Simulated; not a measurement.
# Pr3In3Au3, PBE: a self-consistent calculation at fixed positions

Program: an electronic-structure code (development build), plane waves with its own PAW datasets. The cell is a known structure type with other elements put in, then strained and with its atoms displaced. It was generated, and needn't be a real material.

## Input

Lengths are in Å, energies in eV and positions fractional. Keys for the starting density, mixing and convergence are left out.

```yaml
crystal:
  lattice:
    - [3.726699, 6.497648, 0.019896]
    - [-3.897777, 6.59642, -0.021253]
    - [0.02089, -0.000398, 3.792974]
  atoms:
    - { symbol: Pr, position: [0.584459, 0.420793, 0.48384] }
    - { symbol: Pr, position: [0.420258, 0.00487, 0.491769] }
    - { symbol: Pr, position: [0.01513, 0.57118, 0.50865] }
    - { symbol: In, position: [0.251641, 0.759998, 0.995849] }
    - { symbol: In, position: [0.751221, 0.004649, 0.008759] }
    - { symbol: In, position: [0.003199, 0.245555, 0.998444] }
    - { symbol: Au, position: [0.009711, 0.003386, 0.50026] }
    - { symbol: Au, position: [0.326136, 0.334026, 0.987681] }
    - { symbol: Au, position: [0.650678, 0.674314, 0.009249] }
kpoints:
  mp_grid: { grid: [3, 3, 5], shift: [0.5, 0.0, 0.5] }
magnetization:
  spin_polarized: false
scf:
  occupations: { method: fermi_dirac }
  lower_state_search: "off"
hamiltonian:
  pseudopotentials: { kind: paw }
  xc: pbe
basis:
  ecutwfc: 420
```

## Result

- Free energy: -77047.7832 eV per cell, -8560.8648 eV per atom (its zero depends on the PAW datasets)
- Energy extrapolated to zero smearing: -77047.1319 eV per cell
- Valence electrons: 135
- k-points at the start of the run: 23
- Spin: not polarised

Electrons near each atom are the smooth valence density's integral over a sphere (radii in Å: Pr 1.40, In 1.40, Au 1.40). The spheres may overlap, only waves up to 11 Å⁻¹ are summed, and the values aren't ionic charges.

| Atom | Electrons |
|---|---|
| Pr 1 | 10.55 |
| Pr 2 | 10.58 |
| Pr 3 | 10.55 |
| In 4 | 11.76 |
| In 5 | 11.69 |
| In 6 | 11.77 |
| Au 7 | 18.20 |
| Au 8 | 18.12 |
| Au 9 | 18.08 |

Long-wave Fourier components of the smooth valence density, as its integral over the cell times exp(-iG·r), in electrons:

| h k l | d, Å | Re | Im |
|---|---|---|---|
| 0 1 0 | 6.663 | 4.75 | -1.10 |
| 1 1 0 | 6.545 | 4.02 | -2.72 |
| 1 0 0 | 6.514 | 2.63 | -3.30 |
| 1 2 0 | 3.830 | 25.2 | 4.09 |
| 1 -1 0 | 3.811 | 23.2 | 7.14 |
| 0 0 1 | 3.793 | 18.7 | -0.63 |
| 2 1 0 | 3.745 | 23.2 | -1.85 |
| 0 2 0 | 3.331 | 4.78 | 0.26 |
| 0 1 -1 | 3.310 | -11.9 | 1.48 |
| 1 0 1 | 3.291 | -10.6 | 1.40 |
| 0 1 1 | 3.283 | -10.1 | 0.18 |
| 1 1 1 | 3.282 | -13.1 | -0.97 |
| 1 1 -1 | 3.282 | -10.5 | 0.26 |
| 2 2 0 | 3.273 | 4.29 | -4.87 |

This state isn't known to be the ground state.
